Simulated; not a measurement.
# IrO6Ba2Sr, r2SCAN: a self-consistent calculation at fixed positions

Program: an electronic-structure code (development build), plane waves with its own PAW datasets. The cell is strained, with displaced atoms. It was generated, and needn't be a real material.

## Input

Lengths are in Å, energies in eV and positions fractional. Keys for the starting density, mixing and convergence are left out.

```yaml
crystal:
  lattice:
    - [5.893967, -0.177907, 0.063466]
    - [2.749305, 5.210429, 0.005012]
    - [2.905147, 1.636373, 4.884216]
  atoms:
    - { symbol: Ir, position: [0.505828, 0.504467, 0.483027] }
    - { symbol: O, position: [0.757196, 0.73038, 0.244825] }
    - { symbol: O, position: [0.306316, 0.716576, 0.672217] }
    - { symbol: O, position: [0.701751, 0.258292, 0.750593] }
    - { symbol: O, position: [0.303196, 0.22115, 0.736989] }
    - { symbol: O, position: [0.308592, 0.72929, 0.270866] }
    - { symbol: O, position: [0.710963, 0.328027, 0.253199] }
    - { symbol: Ba, position: [0.206547, 0.250166, 0.250931] }
    - { symbol: Ba, position: [0.706906, 0.796625, 0.712093] }
    - { symbol: Sr, position: [0.034975, 0.001483, 0.002362] }
kpoints:
  mp_grid: { grid: [4, 4, 4], shift: [0.0, 0.5, 0.0] }
magnetization:
  spin_polarized: false
scf:
  occupations: { method: fermi_dirac, width: 0.0423 }
  lower_state_search: "off"
hamiltonian:
  pseudopotentials: { kind: paw }
  xc: r2scan
basis:
  ecutwfc: 500
```

## Result

- Free energy: -30847.7475 eV per cell, -3084.7748 eV per atom (its zero depends on the PAW datasets)
- Energy extrapolated to zero smearing: -30847.7251 eV per cell
- Valence electrons: 83
- k-points at the start of the run: 32
- Spin: not polarised

Electrons near each atom are the smooth valence density's integral over a sphere (radii in Å: Ir 1.40, O 0.95, Ba 1.40, Sr 1.40). The spheres may overlap, only waves up to 11 Å⁻¹ are summed, and the values aren't ionic charges.

| Atom | Electrons |
|---|---|
| Ir 1 | 17.87 |
| O 2 | 5.72 |
| O 3 | 5.88 |
| O 4 | 5.66 |
| O 5 | 5.79 |
| O 6 | 5.86 |
| O 7 | 5.87 |
| Ba 8 | 7.35 |
| Ba 9 | 7.37 |
| Sr 10 | 8.49 |

Long-wave Fourier components of the smooth valence density, as its integral over the cell times exp(-iG·r), in electrons:

| h k l | d, Å | Re | Im |
|---|---|---|---|
| 0 1 0 | 4.994 | -8.74 | 0.54 |
| 1 0 0 | 4.946 | -14.8 | -0.36 |
| 0 0 1 | 4.861 | -11.2 | -2.25 |
| 1 1 1 | 4.740 | -14.1 | -2.21 |
| 1 0 1 | 4.325 | 19.7 | -3.46 |
| 0 1 1 | 4.257 | 20.5 | 2.27 |
| 1 1 0 | 4.111 | 17.7 | -5.10 |
| 1 -1 0 | 3.119 | 14.2 | -1.33 |
| 0 1 -1 | 3.020 | 11.1 | -8.15 |
| 1 0 -1 | 2.975 | 13.3 | 3.44 |
| 1 1 2 | 2.955 | 13.3 | 2.23 |
| 2 1 1 | 2.941 | 12.3 | 3.29 |
| 1 2 1 | 2.939 | 13.2 | -1.43 |
| 1 -1 1 | 2.648 | -3.75 | -4.24 |

This state isn't known to be the ground state.
